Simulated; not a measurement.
# Ga3Pd3KAs2P2, a composed functional: a self-consistent calculation at fixed positions

Program: an electronic-structure code (development build), plane waves with its own PAW datasets. The cell is a stack of two films. It was generated, and needn't be a real material.

## Input

Lengths are in Å, energies in eV and positions fractional. Keys for the starting density, mixing and convergence are left out.

```yaml
crystal:
  lattice:
    - [3.648345, -0.000448, -0.006602]
    - [0.000448, -3.639823, -0.002358]
    - [-0.029808, 0.010647, 16.454705]
  atoms:
    - { symbol: Ga, position: [0.342256, 0.995304, 0.035169] }
    - { symbol: Ga, position: [0.329098, 0.973368, 0.173519] }
    - { symbol: Ga, position: [0.306238, 0.971107, 0.307663] }
    - { symbol: Pd, position: [0.819009, 0.472425, 0.102981] }
    - { symbol: Pd, position: [0.797429, 0.465627, 0.236419] }
    - { symbol: Pd, position: [0.801527, 0.472755, 0.381493] }
    - { symbol: K, position: [0.804244, 0.572615, 0.923022] }
    - { symbol: As, position: [0.802301, 0.078416, 0.637626] }
    - { symbol: As, position: [0.318038, 0.52225, 0.640611] }
    - { symbol: P, position: [0.8216, 0.541995, 0.520256] }
    - { symbol: P, position: [0.316462, 0.042394, 0.759175] }
kpoints:
  mp_grid: { grid: [5, 5, 2], shift: [0.5, 0.5, 0.5] }
magnetization:
  spin_polarized: false
scf:
  occupations: { method: fermi_dirac, width: 0.0155 }
  lower_state_search: "off"
hamiltonian:
  pseudopotentials: { kind: paw }
  xc: { exchange: b88, correlation: pbe }
basis:
  ecutwfc: 420
```

## Result

- Free energy: -45138.0674 eV per cell, -4103.4607 eV per atom (its zero depends on the PAW datasets)
- Energy extrapolated to zero smearing: -45138.0624 eV per cell
- Valence electrons: 142
- k-points at the start of the run: 25
- Spin: not polarised

Electrons near each atom are the smooth valence density's integral over a sphere (radii in Å: Ga 1.40, Pd 1.40, K 1.40, As 1.40, P 1.39). The spheres may overlap, only waves up to 11 Å⁻¹ are summed, and the values aren't ionic charges.

| Atom | Electrons |
|---|---|
| Ga 1 | 12.10 |
| Ga 2 | 12.41 |
| Ga 3 | 12.07 |
| Pd 4 | 17.57 |
| Pd 5 | 17.75 |
| Pd 6 | 17.35 |
| K 7 | 7.90 |
| As 8 | 14.21 |
| As 9 | 14.21 |
| P 10 | 4.39 |
| P 11 | 4.18 |

Long-wave Fourier components of the smooth valence density, as its integral over the cell times exp(-iG·r), in electrons:

| h k l | d, Å | Re | Im |
|---|---|---|---|
| 0 0 1 | 16.455 | 0.78 | -34.3 |
| 0 0 2 | 8.227 | -16.2 | -31.0 |
| 0 0 3 | 5.485 | 27.1 | 5.63 |
| 0 0 4 | 4.114 | -27.2 | 2.93 |
| 1 0 0 | 3.648 | 0.99 | 16.7 |
| 0 1 0 | 3.640 | -15.9 | -4.80 |
| 1 0 -1 | 3.565 | -12.5 | -3.02 |
| 1 0 1 | 3.559 | 5.72 | -7.37 |
| 0 1 -1 | 3.555 | 7.58 | -3.96 |
| 0 1 1 | 3.553 | 6.90 | 12.0 |
| 1 0 -2 | 3.340 | 7.89 | -0.68 |
| 1 0 2 | 3.331 | -4.75 | 7.66 |
| 0 1 -2 | 3.330 | 3.16 | 9.06 |
| 0 1 2 | 3.327 | -7.70 | -3.23 |

This state isn't known to be the ground state.
